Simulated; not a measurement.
# ScB3, PBEsol: a self-consistent calculation at fixed positions

Program: an electronic-structure code (development build), plane waves with its own PAW datasets. The cell is a known structure type with other elements put in, at an estimated volume. It was generated, and needn't be a real material.

## Input

Lengths are in Å, energies in eV and positions fractional. Keys for the starting density, mixing and convergence are left out.

```yaml
crystal:
  lattice:
    - [3.351006, 0.0, 0.0]
    - [0.0, 3.351006, 0.0]
    - [0.0, 0.0, 3.351006]
  atoms:
    - { symbol: Sc, position: [0.0, 0.0, 0.0] }
    - { symbol: B, position: [0.0, 0.5, 0.5] }
    - { symbol: B, position: [0.5, 0.0, 0.5] }
    - { symbol: B, position: [0.5, 0.5, 0.0] }
kpoints:
  mp_grid: { grid: [5, 5, 5], shift: [0.5, 0.5, 0.5] }
magnetization:
  spin_polarized: false
scf:
  occupations: { method: fermi_dirac }
  lower_state_search: "off"
hamiltonian:
  pseudopotentials: { kind: paw }
  xc: pbesol
basis:
  ecutwfc: 420
```

## Result

- Free energy: -2567.5324 eV per cell, -641.8831 eV per atom (its zero depends on the PAW datasets)
- Energy extrapolated to zero smearing: -2567.5189 eV per cell
- Valence electrons: 20
- k-points at the start of the run: 10
- Spin: not polarised

Electrons near each atom are the smooth valence density's integral over a sphere (radii in Å: Sc 1.40, B 1.15). The spheres may overlap, only waves up to 11 Å⁻¹ are summed, and the values aren't ionic charges.

| Atom | Electrons |
|---|---|
| Sc 1 | 10.51 |
| B 2 | 2.59 |
| B 3 | 2.59 |
| B 4 | 2.59 |

Long-wave Fourier components of the smooth valence density, as its integral over the cell times exp(-iG·r), in electrons:

| h k l | d, Å | Re | Im |
|---|---|---|---|
| 0 0 1 | 3.351 | 5.56 | 0.00 |
| 0 1 0 | 3.351 | 5.56 | 0.00 |
| 1 0 0 | 3.351 | 5.56 | 0.00 |
| 0 1 1 | 2.369 | 4.27 | 0.00 |
| 0 1 -1 | 2.369 | 4.27 | 0.00 |
| 1 0 1 | 2.369 | 4.27 | 0.00 |
| 1 0 -1 | 2.369 | 4.27 | 0.00 |
| 1 1 0 | 2.369 | 4.27 | 0.00 |
| 1 -1 0 | 2.369 | 4.27 | 0.00 |
| 1 1 1 | 1.935 | 4.92 | 0.00 |
| 1 1 -1 | 1.935 | 4.92 | 0.00 |
| 1 -1 1 | 1.935 | 4.92 | 0.00 |
| 1 -1 -1 | 1.935 | 4.92 | 0.00 |
| 0 0 2 | 1.675 | 3.40 | 0.00 |

This state isn't known to be the ground state.
